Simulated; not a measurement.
# Pd2SmGe2, a composed functional: a self-consistent calculation at fixed positions

Program: an electronic-structure code (development build), plane waves with its own PAW datasets. The cell is a known structure type with other elements put in, then strained and with its atoms displaced. It was generated, and needn't be a real material.

## Input

Lengths are in Å, energies in eV and positions fractional. Keys for the starting density, mixing and convergence are left out.

```yaml
crystal:
  lattice:
    - [0.001352, 4.216472, -0.001194]
    - [4.21257, 0.001352, 0.001873]
    - [2.104621, 2.110404, -5.256816]
  atoms:
    - { symbol: Pd, position: [0.677863, 0.216207, 0.541523] }
    - { symbol: Pd, position: [0.197078, 0.713353, 0.512439] }
    - { symbol: Sm, position: [0.024672, 0.960092, 0.019307] }
    - { symbol: Ge, position: [0.334048, 0.414785, 0.253097] }
    - { symbol: Ge, position: [0.668282, 0.623098, 0.772825] }
kpoints:
  mp_grid: { grid: [5, 5, 4], shift: [0.0, 0.0, 0.5] }
magnetization:
  spin_polarized: false
scf:
  occupations: { method: fermi_dirac }
  lower_state_search: "off"
hamiltonian:
  pseudopotentials: { kind: paw }
  xc:
    exchange: { pbe: { weight: 1.0, kappa: 1.118, mu: 0.1495 } }
    correlation: pbe
basis:
  ecutwfc: 420
```

## Result

- Free energy: -30531.9255 eV per cell, -6106.3851 eV per atom (its zero depends on the PAW datasets)
- Energy extrapolated to zero smearing: -30531.5020 eV per cell
- Valence electrons: 80
- k-points at the start of the run: 50
- Spin: not polarised

Electrons near each atom are the smooth valence density's integral over a sphere (radii in Å: Pd 1.40, Sm 1.40, Ge 1.40). The spheres may overlap, only waves up to 11 Å⁻¹ are summed, and the values aren't ionic charges.

| Atom | Electrons |
|---|---|
| Pd 1 | 17.45 |
| Pd 2 | 17.61 |
| Sm 3 | 13.69 |
| Ge 4 | 13.30 |
| Ge 5 | 13.47 |

Long-wave Fourier components of the smooth valence density, as its integral over the cell times exp(-iG·r), in electrons:

| h k l | d, Å | Re | Im |
|---|---|---|---|
| 0 0 1 | 5.257 | -16.3 | 3.55 |
| 1 0 1 | 3.914 | -10.2 | -1.41 |
| 1 0 0 | 3.913 | -1.86 | -2.26 |
| 0 1 0 | 3.912 | -7.19 | 4.71 |
| 0 1 1 | 3.909 | -0.75 | 4.46 |
| 1 1 1 | 2.981 | 6.13 | -14.1 |
| 1 -1 0 | 2.979 | 2.67 | -5.36 |
| 1 0 2 | 2.696 | 16.6 | -4.04 |
| 0 1 -1 | 2.695 | 15.6 | 1.75 |
| 1 0 -1 | 2.695 | 25.5 | 2.55 |
| 0 1 2 | 2.693 | 16.0 | -3.01 |
| 0 0 2 | 2.629 | 8.93 | -5.73 |
| 1 1 0 | 2.593 | 21.6 | 12.8 |
| 1 -1 1 | 2.593 | 34.5 | -3.40 |

This state isn't known to be the ground state.
